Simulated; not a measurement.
# IrGa, HSE06 with spin-orbit coupling: a self-consistent calculation at fixed positions

Program: an electronic-structure code (development build), plane waves with its own PAW datasets. The cell is strained, with displaced atoms. It was generated, and needn't be a real material.

## Input

Lengths are in Å, energies in eV and positions fractional. Keys for the starting density, mixing and convergence are left out.

```yaml
crystal:
  lattice:
    - [3.013958, 0.005301, 0.004758]
    - [0.005301, 3.007885, 0.001392]
    - [0.004758, 0.001392, 3.047507]
  atoms:
    - { symbol: Ir, position: [0.507231, 0.517007, 0.544276] }
    - { symbol: Ga, position: [0.031509, 0.988707, 0.019743] }
kpoints:
  mp_grid: { grid: [4, 4, 4], shift: [0, 0, 0] }
magnetization:
  noncollinear: true
  spin_orbit: true
scf:
  occupations: { method: fermi_dirac, width: 0.0102 }
hamiltonian:
  pseudopotentials: { kind: paw_fr }
  xc: hse06
basis:
  ecutwfc: 420
```

## Result

The hybrid ran on the mesh above. Its free energy and density were then corrected to a 6×6×6 mesh, by adding the change that a PBE run showed between the two meshes.

- Free energy: -15730.9742 eV per cell, -7865.4871 eV per atom (its zero depends on the PAW datasets)
- Valence electrons: 30
- k-points at the start of the run: 36
- Spin: spinor wavefunctions, with every site's spin moment under 0.01 μB

Electrons near each atom are the smooth valence density's integral over a sphere (radii in Å: Ir 1.40, Ga 1.40). The spheres may overlap, only waves up to 11 Å⁻¹ are summed, and the values aren't ionic charges.

| Atom | Electrons |
|---|---|
| Ir 1 | 16.23 |
| Ga 2 | 12.51 |

Long-wave Fourier components of the smooth valence density, as its integral over the cell times exp(-iG·r), in electrons:

| h k l | d, Å | Re | Im |
|---|---|---|---|
| 0 0 1 | 3.047 | -0.66 | 1.67 |
| 1 0 0 | 3.014 | -1.10 | -1.36 |
| 0 1 0 | 3.008 | -0.88 | 1.74 |
| 1 0 1 | 2.146 | 13.0 | -4.35 |
| 0 1 1 | 2.142 | 13.2 | -2.78 |
| 0 1 -1 | 2.140 | 13.4 | 2.50 |
| 1 0 -1 | 2.140 | 13.5 | 0.93 |
| 1 1 0 | 2.133 | 13.5 | -1.88 |
| 1 -1 0 | 2.125 | 13.3 | -1.54 |
| 1 1 1 | 1.750 | 2.12 | 0.25 |
| 1 1 -1 | 1.745 | 1.97 | -0.56 |
| 1 -1 1 | 1.744 | 1.56 | -1.46 |
| 1 -1 -1 | 1.742 | 2.12 | -2.32 |
| 0 0 2 | 1.524 | 7.86 | -2.92 |

This state isn't known to be the ground state.
